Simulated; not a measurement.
# Si2Ag, a composed functional: a self-consistent calculation at fixed positions

Program: an electronic-structure code (development build), plane waves with its own PAW datasets. The cell is a known structure type with other elements put in, at an estimated volume. It was generated, and needn't be a real material.

## Input

Lengths are in Å, energies in eV and positions fractional. Keys for the starting density, mixing and convergence are left out.

```yaml
crystal:
  lattice:
    - [2.903644, 0.0, 0.0]
    - [0.0, 2.903644, 0.0]
    - [0.0, 0.0, 5.990946]
  atoms:
    - { symbol: Si, position: [0.5, 0.5, 0.295] }
    - { symbol: Si, position: [0.5, 0.5, 0.705] }
    - { symbol: Ag, position: [0.0, 0.0, 0.0] }
kpoints:
  mp_grid: { grid: [4, 4, 2], shift: [0, 0, 0] }
magnetization:
  spin_polarized: false
scf:
  occupations: { method: fermi_dirac }
hamiltonian:
  pseudopotentials: { kind: paw }
  xc:
    exchange: pbe
    correlation: pbe
    exx: { coeff: 0.158, omega: 0.186 }
basis:
  ecutwfc: 420
```

## Result

The hybrid ran on the mesh above. Its free energy and density were then corrected to a 6×6×3 mesh, by adding the change that a PBE run showed between the two meshes.

- Free energy: -8863.0091 eV per cell, -2954.3364 eV per atom (its zero depends on the PAW datasets)
- Valence electrons: 27
- k-points at the start of the run: 12
- Spin: not polarised

Electrons near each atom are the smooth valence density's integral over a sphere (radii in Å: Si 1.40, Ag 1.40). The spheres may overlap, only waves up to 11 Å⁻¹ are summed, and the values aren't ionic charges.

| Atom | Electrons |
|---|---|
| Si 1 | 3.19 |
| Si 2 | 3.19 |
| Ag 3 | 18.34 |

Long-wave Fourier components of the smooth valence density, as its integral over the cell times exp(-iG·r), in electrons:

| h k l | d, Å | Re | Im |
|---|---|---|---|
| 0 0 1 | 5.991 | 15.3 | 0.00 |
| 0 0 2 | 2.995 | 10.9 | 0.00 |
| 0 1 0 | 2.904 | 10.5 | 0.00 |
| 1 0 0 | 2.904 | 10.5 | 0.00 |
| 0 1 1 | 2.613 | 11.6 | 0.00 |
| 0 1 -1 | 2.613 | 11.6 | 0.00 |
| 1 0 1 | 2.613 | 11.6 | 0.00 |
| 1 0 -1 | 2.613 | 11.6 | 0.00 |
| 0 1 2 | 2.085 | 8.91 | 0.00 |
| 0 1 -2 | 2.085 | 8.91 | 0.00 |
| 1 0 2 | 2.085 | 8.91 | 0.00 |
| 1 0 -2 | 2.085 | 8.91 | 0.00 |
| 1 1 0 | 2.053 | 8.75 | 0.00 |
| 1 -1 0 | 2.053 | 8.75 | 0.00 |

This state isn't known to be the ground state.
